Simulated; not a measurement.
# O7Zn2V2, r2SCAN +U: a self-consistent calculation at fixed positions

Program: an electronic-structure code (development build), plane waves with its own PAW datasets. The cell is strained, with displaced atoms. It was generated, and needn't be a real material.

## Input

Lengths are in Å, energies in eV and positions fractional. Keys for the starting density, mixing and convergence are left out.

```yaml
crystal:
  lattice:
    - [3.50610873, 4.20346981, 0.03296347]
    - [3.46207588, -4.16729978, -0.008317]
    - [1.56901477, -0.01514272, -4.7932807]
  atoms:
    - { symbol: O, position: [0.40731075, 0.41418857, 0.77933741] }
    - { symbol: O, position: [0.58700036, 0.61037024, 0.20201911] }
    - { symbol: O, position: [0.35823625, 0.06568809, 0.26275825] }
    - { symbol: O, position: [0.93319126, 0.63370377, 0.71412732] }
    - { symbol: O, position: [0.63654743, 0.93354242, 0.68125524] }
    - { symbol: O, position: [0.05335429, 0.3810333, 0.26165614] }
    - { symbol: Zn, position: [0.31531009, 0.70006047, 0.48609632] }
    - { symbol: Zn, position: [0.67835034, 0.28456237, 0.51587539] }
    - { symbol: V, position: [0.20817501, 0.23692548, 0.10187066], spin: 2.0 }
    - { symbol: V, position: [0.78194658, 0.7901502, 0.93506943], spin: 2.0 }
    - { symbol: O, position: [0.00428753, 0.00221925, 0.0013117] }
kpoints:
  mp_grid: { grid: [4, 4, 4], shift: [0.0, 0.5, 0.0] }
magnetization:
  spin_polarized: true
scf:
  occupations: { method: fermi_dirac, width: 0.0187 }
hamiltonian:
  pseudopotentials: { kind: paw }
  xc: r2scan
  hubbard:
    projectors: all-electron-ortho-atomic
    sites: [{ species: V, l: d, u: 5.86, j: 0.85 }]
basis:
  ecutwfc: 500
```

## Result

- Free energy: -16457.9284 eV per cell, -1496.1753 eV per atom (its zero depends on the PAW datasets)
- Energy extrapolated to zero smearing: -16457.9284 eV per cell
- Valence electrons: 92
- k-points at the start of the run: 32
- Spin: collinear, with every site's spin moment under 0.01 μB

Electrons near each atom are the smooth valence density's integral over a sphere (radii in Å: O 0.95, Zn 1.40, V 1.40). The spheres may overlap, only waves up to 11 Å⁻¹ are summed, and the values aren't ionic charges.

| Atom | Electrons |
|---|---|
| O 1 | 5.76 |
| O 2 | 5.94 |
| O 3 | 5.93 |
| O 4 | 5.73 |
| O 5 | 5.76 |
| O 6 | 6.04 |
| Zn 7 | 11.22 |
| Zn 8 | 11.31 |
| V 9 | 16.12 |
| V 10 | 15.40 |
| O 11 | 5.93 |

Long-wave Fourier components of the smooth valence density, as the integral over the cell of the density times exp(-iG·r), in electrons:

| h k l | d, Å | Re | Im |
|---|---|---|---|
| 1 0 0 | 5.230 | -4.34 | -0.03 |
| 0 1 0 | 5.165 | -2.91 | 0.47 |
| 0 0 1 | 4.799 | 1.49 | -2.21 |
| 1 -1 0 | 4.185 | 13.3 | 3.16 |
| 0 1 1 | 4.046 | -3.57 | -0.01 |
| 1 0 1 | 4.045 | -1.90 | -1.23 |
| 1 1 0 | 3.315 | -7.63 | 1.54 |
| 1 1 1 | 3.232 | -41.2 | 0.97 |
| 1 0 -1 | 3.181 | 28.4 | 0.67 |
| 1 -1 -1 | 3.169 | 33.3 | 1.37 |
| 0 1 -1 | 3.150 | 20.1 | 0.24 |
| 1 -1 1 | 3.139 | 37.3 | -0.29 |
| 2 0 0 | 2.615 | -11.2 | -0.85 |
| 2 -1 0 | 2.584 | 10.5 | -0.56 |

This state isn't known to be the ground state.
